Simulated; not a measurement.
# Lu2Cu2O8, a composed functional: a self-consistent calculation at fixed positions

Program: an electronic-structure code (development build), plane waves with its own PAW datasets. The cell is a known structure type with other elements put in, at an estimated volume. It was generated, and needn't be a real material.

## Input

Lengths are in Å, energies in eV and positions fractional. Keys for the starting density, mixing and convergence are left out.

```yaml
crystal:
  lattice:
    - [-3.47437233, 3.47437233, 3.10193121]
    - [3.47437233, -3.47437233, 3.10193121]
    - [3.47437233, 3.47437233, -3.10193121]
  atoms:
    - { symbol: Lu, position: [0.875, 0.125, 0.75] }
    - { symbol: Lu, position: [0.125, 0.875, 0.25] }
    - { symbol: Cu, position: [0.625, 0.375, 0.25] }
    - { symbol: Cu, position: [0.375, 0.625, 0.75] }
    - { symbol: O, position: [0.6452, 0.2083, 0.4369] }
    - { symbol: O, position: [0.2083, 0.2714, 0.5631] }
    - { symbol: O, position: [0.2714, 0.2083, 0.0631] }
    - { symbol: O, position: [0.2083, 0.6452, 0.9369] }
    - { symbol: O, position: [0.3548, 0.7917, 0.5631] }
    - { symbol: O, position: [0.7917, 0.3548, 0.0631] }
    - { symbol: O, position: [0.7286, 0.7917, 0.9369] }
    - { symbol: O, position: [0.7917, 0.7286, 0.4369] }
kpoints:
  mp_grid: { grid: [4, 4, 4], shift: [0.0, 0.0, 0.0] }
magnetization:
  spin_polarized: false
scf:
  occupations: { method: fermi_dirac, width: 0.0118 }
  lower_state_search: "off"
hamiltonian:
  pseudopotentials: { kind: paw }
  xc: { exchange: r2scan, correlation: pbe }
basis:
  ecutwfc: 500
```

## Result

- Free energy: -47286.4643 eV per cell, -3940.5387 eV per atom (its zero depends on the PAW datasets)
- Energy extrapolated to zero smearing: -47286.4617 eV per cell
- Valence electrons: 136
- k-points at the start of the run: 13
- Spin: not polarised

Electrons near each atom are the smooth valence density's integral over a sphere (radii in Å: Lu 1.40, Cu 1.40, O 0.95). The spheres may overlap, only waves up to 11 Å⁻¹ are summed, and the values aren't ionic charges.

| Atom | Electrons |
|---|---|
| Lu 1 | 22.87 |
| Lu 2 | 22.87 |
| Cu 3 | 21.64 |
| Cu 4 | 21.64 |
| O 5 | 5.73 |
| O 6 | 5.73 |
| O 7 | 5.73 |
| O 8 | 5.73 |
| O 9 | 5.73 |
| O 10 | 5.73 |
| O 11 | 5.73 |
| O 12 | 5.73 |

Long-wave Fourier components of the smooth valence density, as its integral over the cell times exp(-iG·r), in electrons:

| h k l | d, Å | Re | Im |
|---|---|---|---|
| 0 1 0 | 4.628 | 3.49 | 0.00 |
| 0 1 -1 | 4.628 | -3.49 | 0.00 |
| 1 0 0 | 4.628 | 3.49 | 0.00 |
| 1 0 -1 | 4.628 | 3.49 | 0.00 |
| 1 -1 1 | 3.474 | -72.8 | 0.00 |
| 1 -1 -1 | 3.474 | 72.8 | 0.00 |
| 0 1 1 | 2.779 | -5.58 | 0.00 |
| 0 1 -2 | 2.779 | 5.58 | 0.00 |
| 1 0 1 | 2.779 | 5.58 | 0.00 |
| 1 0 -2 | 2.779 | 5.58 | 0.00 |
| 1 -2 0 | 2.779 | 5.58 | 0.00 |
| 1 -2 1 | 2.779 | 5.58 | 0.00 |
| 2 -1 0 | 2.779 | 5.58 | 0.00 |
| 2 -1 -1 | 2.779 | -5.58 | 0.00 |

This state isn't known to be the ground state.
